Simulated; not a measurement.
# Pd2F6NaMo, RPBE: a self-consistent calculation at fixed positions

Program: an electronic-structure code (development build), plane waves with its own PAW datasets. The cell is a known structure type with other elements put in, then strained and with its atoms displaced. It was generated, and needn't be a real material.

## Input

Lengths are in Å, energies in eV and positions fractional. Keys for the starting density, mixing and convergence are left out.

```yaml
crystal:
  lattice:
    - [0.115906, 4.196036, 3.976752]
    - [4.227357, 0.2196, 3.873057]
    - [4.221943, 4.086928, 0.225014]
  atoms:
    - { symbol: Pd, position: [0.250872, 0.261591, 0.249359] }
    - { symbol: Pd, position: [0.72922, 0.75281, 0.763495] }
    - { symbol: F, position: [0.755086, 0.225029, 0.233881] }
    - { symbol: F, position: [0.248648, 0.784281, 0.219994] }
    - { symbol: F, position: [0.220112, 0.753163, 0.793492] }
    - { symbol: F, position: [0.773038, 0.205926, 0.784606] }
    - { symbol: F, position: [0.222528, 0.233256, 0.760857] }
    - { symbol: F, position: [0.797868, 0.770881, 0.196916] }
    - { symbol: Na, position: [0.508567, 0.526077, 0.499511] }
    - { symbol: Mo, position: [0.030134, 0.00339, 0.991491] }
kpoints:
  mp_grid: { grid: [4, 4, 4], shift: [0.0, 0.5, 0.5] }
magnetization:
  spin_polarized: false
scf:
  occupations: { method: fermi_dirac }
  lower_state_search: "off"
hamiltonian:
  pseudopotentials: { kind: paw }
  xc: rpbe
basis:
  ecutwfc: 420
```

## Result

- Free energy: -25270.8852 eV per cell, -2527.0885 eV per atom (its zero depends on the PAW datasets)
- Energy extrapolated to zero smearing: -25270.7775 eV per cell
- Valence electrons: 101
- k-points at the start of the run: 32
- Spin: not polarised

Electrons near each atom are the smooth valence density's integral over a sphere (radii in Å: Pd 1.40, F 0.96, Na 1.40, Mo 1.40). The spheres may overlap, only waves up to 11 Å⁻¹ are summed, and the values aren't ionic charges.

| Atom | Electrons |
|---|---|
| Pd 1 | 17.02 |
| Pd 2 | 17.02 |
| F 3 | 6.73 |
| F 4 | 6.82 |
| F 5 | 6.77 |
| F 6 | 6.77 |
| F 7 | 7.00 |
| F 8 | 6.85 |
| Na 9 | 8.63 |
| Mo 10 | 15.18 |

Long-wave Fourier components of the smooth valence density, as its integral over the cell times exp(-iG·r), in electrons:

| h k l | d, Å | Re | Im |
|---|---|---|---|
| 1 1 1 | 4.833 | 8.89 | 0.30 |
| 1 0 0 | 4.656 | 5.80 | -1.68 |
| 0 1 0 | 4.484 | 7.49 | 1.26 |
| 0 0 1 | 4.469 | 11.2 | 0.50 |
| 0 1 1 | 4.164 | 1.16 | 3.44 |
| 1 0 1 | 4.020 | 1.22 | -0.58 |
| 1 1 0 | 3.801 | 1.43 | -1.79 |
| 1 1 2 | 2.929 | 26.8 | -0.65 |
| 2 1 1 | 2.884 | 26.0 | -0.48 |
| 1 -1 0 | 2.857 | 26.1 | 2.31 |
| 1 2 1 | 2.849 | 25.7 | -7.19 |
| 1 0 -1 | 2.768 | 26.3 | -0.12 |
| 0 1 -1 | 2.654 | 25.5 | 0.87 |
| 1 2 2 | 2.541 | -3.82 | 1.58 |

This state isn't known to be the ground state.
